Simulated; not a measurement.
# Sr2O6MnW, PBE: a self-consistent calculation at fixed positions

Program: an electronic-structure code (development build), plane waves with its own PAW datasets. The cell is disordered. It was generated, and needn't be a real material.

## Input

Lengths are in Å, energies in eV and positions fractional. Keys for the starting density, mixing and convergence are left out.

```yaml
crystal:
  lattice:
    - [4.922302, 0.011268, 0.153051]
    - [-0.582809, 5.190304, -0.348359]
    - [0.672963, -0.599301, 5.764274]
  atoms:
    - { symbol: Sr, position: [0.194356, 0.767696, 0.907631] }
    - { symbol: Sr, position: [0.258718, 0.388593, 0.304225] }
    - { symbol: O, position: [0.153229, 0.988743, 0.558678] }
    - { symbol: O, position: [0.499884, 0.077207, 0.666577] }
    - { symbol: O, position: [0.79824, 0.254784, 0.534139] }
    - { symbol: O, position: [0.866921, 0.038543, 0.212298] }
    - { symbol: O, position: [0.24534, 0.292008, 0.719937] }
    - { symbol: O, position: [0.654447, 0.717333, 0.085002] }
    - { symbol: Mn, position: [0.829376, 0.190394, 0.891656] }
    - { symbol: W, position: [0.747942, 0.707296, 0.557506] }
kpoints:
  mp_grid: { grid: [4, 4, 3], shift: [0.5, 0.5, 0.5] }
magnetization:
  spin_polarized: false
scf:
  occupations: { method: fermi_dirac }
  lower_state_search: "off"
hamiltonian:
  pseudopotentials: { kind: paw }
  xc: pbe
basis:
  ecutwfc: 420
```

## Result

- Free energy: -24759.2965 eV per cell, -2475.9296 eV per atom (its zero depends on the PAW datasets)
- Energy extrapolated to zero smearing: -24759.0879 eV per cell
- Valence electrons: 85
- k-points at the start of the run: 24
- Spin: not polarised

Electrons near each atom are the smooth valence density's integral over a sphere (radii in Å: Sr 1.40, O 0.95, Mn 1.40, W 1.40). The spheres may overlap, only waves up to 11 Å⁻¹ are summed, and the values aren't ionic charges.

| Atom | Electrons |
|---|---|
| Sr 1 | 8.18 |
| Sr 2 | 8.11 |
| O 3 | 5.46 |
| O 4 | 5.48 |
| O 5 | 5.45 |
| O 6 | 5.43 |
| O 7 | 5.51 |
| O 8 | 5.38 |
| Mn 9 | 14.20 |
| W 10 | 11.97 |

Long-wave Fourier components of the smooth valence density, as the integral over the cell of the density times exp(-iG·r), in electrons:

| h k l | d, Å | Re | Im |
|---|---|---|---|
| 0 0 1 | 5.691 | -4.70 | 14.5 |
| 0 1 0 | 5.129 | 9.82 | -7.58 |
| 1 0 0 | 4.854 | 8.11 | 12.0 |
| 0 1 -1 | 4.172 | -3.88 | -6.82 |
| 1 0 1 | 3.952 | 1.74 | 1.70 |
| 1 -1 0 | 3.689 | 5.01 | 10.8 |
| 0 1 1 | 3.528 | 7.23 | 6.21 |
| 1 0 -1 | 3.479 | 3.54 | 1.57 |
| 1 -1 1 | 3.459 | -3.38 | -0.23 |
| 1 1 0 | 3.381 | 4.53 | -0.98 |
| 1 1 -1 | 2.933 | 9.62 | 0.39 |
| 1 1 1 | 2.881 | 16.6 | 2.98 |
| 0 0 2 | 2.845 | 4.72 | -3.20 |
| 1 -1 -1 | 2.827 | -14.0 | 20.1 |

This state isn't known to be the ground state. Spin polarisation was switched off, and a magnetic state may lie much lower.
